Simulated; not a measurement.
# NiBr2, PBE: a self-consistent calculation at fixed positions

Program: an electronic-structure code (development build), plane waves with its own PAW datasets. The cell matches entry 1010054 of the Crystallography Open Database, at 0.996 times its volume per atom.

## Input

Lengths are in Å, energies in eV and positions fractional. Keys for the starting density, mixing and convergence are left out.

```yaml
crystal:
  lattice:
    - [3.709552, 0.0, 0.0]
    - [-1.854776, 3.212572, 0.0]
    - [-1.854776, 1.070857, 6.091054]
  atoms:
    - { symbol: Ni, position: [0.0, 0.0, 0.0] }
    - { symbol: Br, position: [0.255, 0.745, 0.765] }
    - { symbol: Br, position: [0.745, 0.255, 0.235] }
kpoints:
  mp_grid: { grid: [6, 6, 3], shift: [0.5, 0.5, 0.0] }
magnetization:
  spin_polarized: false
scf:
  occupations: { method: fermi_dirac, width: 0.0314 }
  lower_state_search: "off"
hamiltonian:
  pseudopotentials: { kind: paw }
  xc: pbe
basis:
  ecutwfc: 420
```

## Result

- Free energy: -11406.6297 eV per cell, -3802.2099 eV per atom (its zero depends on the PAW datasets)
- Energy extrapolated to zero smearing: -11406.6149 eV per cell
- Valence electrons: 32
- k-points at the start of the run: 33
- Spin: not polarised

Electrons near each atom are the smooth valence density's integral over a sphere (radii in Å: Ni 1.38, Br 1.40). The spheres may overlap, only waves up to 11 Å⁻¹ are summed, and the values aren't ionic charges.

| Atom | Electrons |
|---|---|
| Ni 1 | 17.32 |
| Br 2 | 6.05 |
| Br 3 | 6.05 |

Long-wave Fourier components of the smooth valence density, as its integral over the cell times exp(-iG·r), in electrons:

| h k l | d, Å | Re | Im |
|---|---|---|---|
| 0 0 1 | 6.091 | 17.6 | 0.00 |
| 0 1 0 | 3.164 | 13.7 | 0.00 |
| 1 -1 -1 | 3.164 | 13.7 | 0.00 |
| 1 0 0 | 3.164 | 13.7 | 0.00 |
| 0 0 2 | 3.046 | 8.00 | 0.00 |
| 0 1 1 | 3.031 | 7.87 | 0.00 |
| 1 0 -1 | 3.031 | 7.87 | 0.00 |
| 1 -1 0 | 3.031 | 7.85 | 0.00 |
| 0 1 -1 | 2.628 | 16.8 | 0.00 |
| 1 0 1 | 2.628 | 16.8 | 0.00 |
| 1 -1 -2 | 2.628 | 16.8 | 0.00 |
| 0 1 2 | 2.413 | 11.5 | 0.00 |
| 1 0 -2 | 2.413 | 11.5 | 0.00 |
| 1 -1 1 | 2.413 | 11.5 | 0.00 |

This state isn't known to be the ground state.
